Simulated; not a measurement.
# GaCaTe6, r2SCAN: a self-consistent calculation at fixed positions

Program: an electronic-structure code (development build), plane waves with its own PAW datasets. The cell is a known structure type with other elements put in, at an estimated volume. It was generated, and needn't be a real material.

## Input

Lengths are in Å, energies in eV and positions fractional. Keys for the starting density, mixing and convergence are left out.

```yaml
crystal:
  lattice:
    - [3.584904, 6.209233, 0.0]
    - [-3.584904, 6.209233, 0.0]
    - [0.0, -4.139489, 6.338978]
  atoms:
    - { symbol: Ga, position: [0.0, 0.0, 0.0] }
    - { symbol: Ca, position: [0.5, 0.5, 0.5] }
    - { symbol: Te, position: [0.22, 0.63, 0.775] }
    - { symbol: Te, position: [0.925, 0.22, 0.775] }
    - { symbol: Te, position: [0.63, 0.925, 0.775] }
    - { symbol: Te, position: [0.78, 0.37, 0.225] }
    - { symbol: Te, position: [0.075, 0.78, 0.225] }
    - { symbol: Te, position: [0.37, 0.075, 0.225] }
kpoints:
  mp_grid: { grid: [3, 3, 3], shift: [0.0, 0.0, 0.0] }
magnetization:
  spin_polarized: false
scf:
  occupations: { method: fermi_dirac }
  lower_state_search: "off"
hamiltonian:
  pseudopotentials: { kind: paw }
  xc: r2scan
basis:
  ecutwfc: 500
```

## Result

- Free energy: -47579.2955 eV per cell, -5947.4119 eV per atom (its zero depends on the PAW datasets)
- Energy extrapolated to zero smearing: -47579.1112 eV per cell
- Valence electrons: 119
- k-points at the start of the run: 6
- Spin: not polarised

Electrons near each atom are the smooth valence density's integral over a sphere (radii in Å: Ga 1.40, Ca 1.40, Te 1.40). The spheres may overlap, only waves up to 11 Å⁻¹ are summed, and the values aren't ionic charges.

| Atom | Electrons |
|---|---|
| Ga 1 | 12.54 |
| Ca 2 | 8.44 |
| Te 3 | 14.03 |
| Te 4 | 14.03 |
| Te 5 | 14.03 |
| Te 6 | 14.03 |
| Te 7 | 14.03 |
| Te 8 | 14.03 |

Long-wave Fourier components of the smooth valence density, as its integral over the cell times exp(-iG·r), in electrons:

| h k l | d, Å | Re | Im |
|---|---|---|---|
| 0 0 1 | 6.339 | 16.4 | 0.00 |
| 1 0 0 | 5.903 | 14.1 | 0.00 |
| 0 1 0 | 5.903 | 14.1 | 0.00 |
| 1 1 -1 | 5.903 | 14.1 | 0.00 |
| 0 1 -1 | 5.199 | 25.7 | 0.00 |
| 1 0 -1 | 5.199 | 25.7 | 0.00 |
| 1 1 0 | 5.199 | 25.7 | 0.00 |
| 1 0 1 | 3.775 | 13.6 | 0.00 |
| 0 1 1 | 3.775 | 13.6 | 0.00 |
| 1 1 -2 | 3.775 | 13.6 | 0.00 |
| 1 -1 0 | 3.585 | -13.8 | 0.00 |
| 2 1 -1 | 3.585 | -13.8 | 0.00 |
| 1 2 -1 | 3.585 | -13.8 | 0.00 |
| 1 0 -2 | 3.243 | -2.72 | 0.00 |

This state isn't known to be the ground state.
